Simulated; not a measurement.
# O6B2Sc2, PBE: a self-consistent calculation at fixed positions

Program: an electronic-structure code (development build), plane waves with its own PAW datasets. The cell is disordered. It was generated, and needn't be a real material.

## Input

Lengths are in Å, energies in eV and positions fractional. Keys for the starting density, mixing and convergence are left out.

```yaml
crystal:
  lattice:
    - [4.405471, 0.463934, -0.42809]
    - [-0.002574, 5.209297, -0.012093]
    - [0.115376, 1.289242, 4.401188]
  atoms:
    - { symbol: O, position: [0.007301, 0.711517, 0.903759] }
    - { symbol: O, position: [0.801437, 0.55516, 0.292619] }
    - { symbol: O, position: [0.418466, 0.408865, 0.214913] }
    - { symbol: O, position: [0.572008, 0.886198, 0.983451] }
    - { symbol: O, position: [0.674606, 0.564837, 0.927574] }
    - { symbol: O, position: [0.363449, 0.794665, 0.722836] }
    - { symbol: B, position: [0.437009, 0.707121, 0.337955] }
    - { symbol: B, position: [0.602138, 0.120738, 0.521353] }
    - { symbol: Sc, position: [0.041, 0.059218, 0.298333] }
    - { symbol: Sc, position: [0.249563, 0.361648, 0.734899] }
kpoints:
  mp_grid: { grid: [4, 4, 4], shift: [0.0, 0.0, 0.5] }
magnetization:
  spin_polarized: false
scf:
  occupations: { method: fermi_dirac }
  lower_state_search: "off"
hamiltonian:
  pseudopotentials: { kind: paw }
  xc: pbe
basis:
  ecutwfc: 420
```

## Result

- Free energy: -7966.1012 eV per cell, -796.6101 eV per atom (its zero depends on the PAW datasets)
- Energy extrapolated to zero smearing: -7966.0039 eV per cell
- Valence electrons: 64
- k-points at the start of the run: 32
- Spin: not polarised

Electrons near each atom are the smooth valence density's integral over a sphere (radii in Å: O 0.95, B 1.15, Sc 1.40). The spheres may overlap, only waves up to 11 Å⁻¹ are summed, and the values aren't ionic charges.

| Atom | Electrons |
|---|---|
| O 1 | 5.44 |
| O 2 | 5.52 |
| O 3 | 5.60 |
| O 4 | 5.54 |
| O 5 | 5.49 |
| O 6 | 5.53 |
| B 7 | 2.74 |
| B 8 | 2.54 |
| Sc 9 | 9.58 |
| Sc 10 | 9.62 |

Long-wave Fourier components of the smooth valence density, as the integral over the cell of the density times exp(-iG·r), in electrons:

| h k l | d, Å | Re | Im |
|---|---|---|---|
| 0 1 0 | 4.967 | -6.66 | 5.67 |
| 1 0 0 | 4.415 | -3.53 | -4.66 |
| 0 0 1 | 4.395 | 6.47 | -0.34 |
| 0 1 1 | 3.885 | -8.80 | 5.39 |
| 1 1 0 | 3.515 | -2.29 | -3.59 |
| 1 0 -1 | 3.230 | -10.9 | 9.16 |
| 1 -1 0 | 3.120 | 10.6 | 0.13 |
| 1 0 1 | 3.011 | 4.44 | 0.42 |
| 1 1 1 | 2.963 | -10.1 | -7.08 |
| 0 1 -1 | 2.906 | 1.50 | 9.85 |
| 1 -1 -1 | 2.873 | 5.95 | 6.28 |
| 1 1 -1 | 2.569 | -0.49 | 7.89 |
| 0 2 1 | 2.486 | -8.45 | -9.39 |
| 0 2 0 | 2.483 | 3.57 | 2.70 |

This state isn't known to be the ground state.
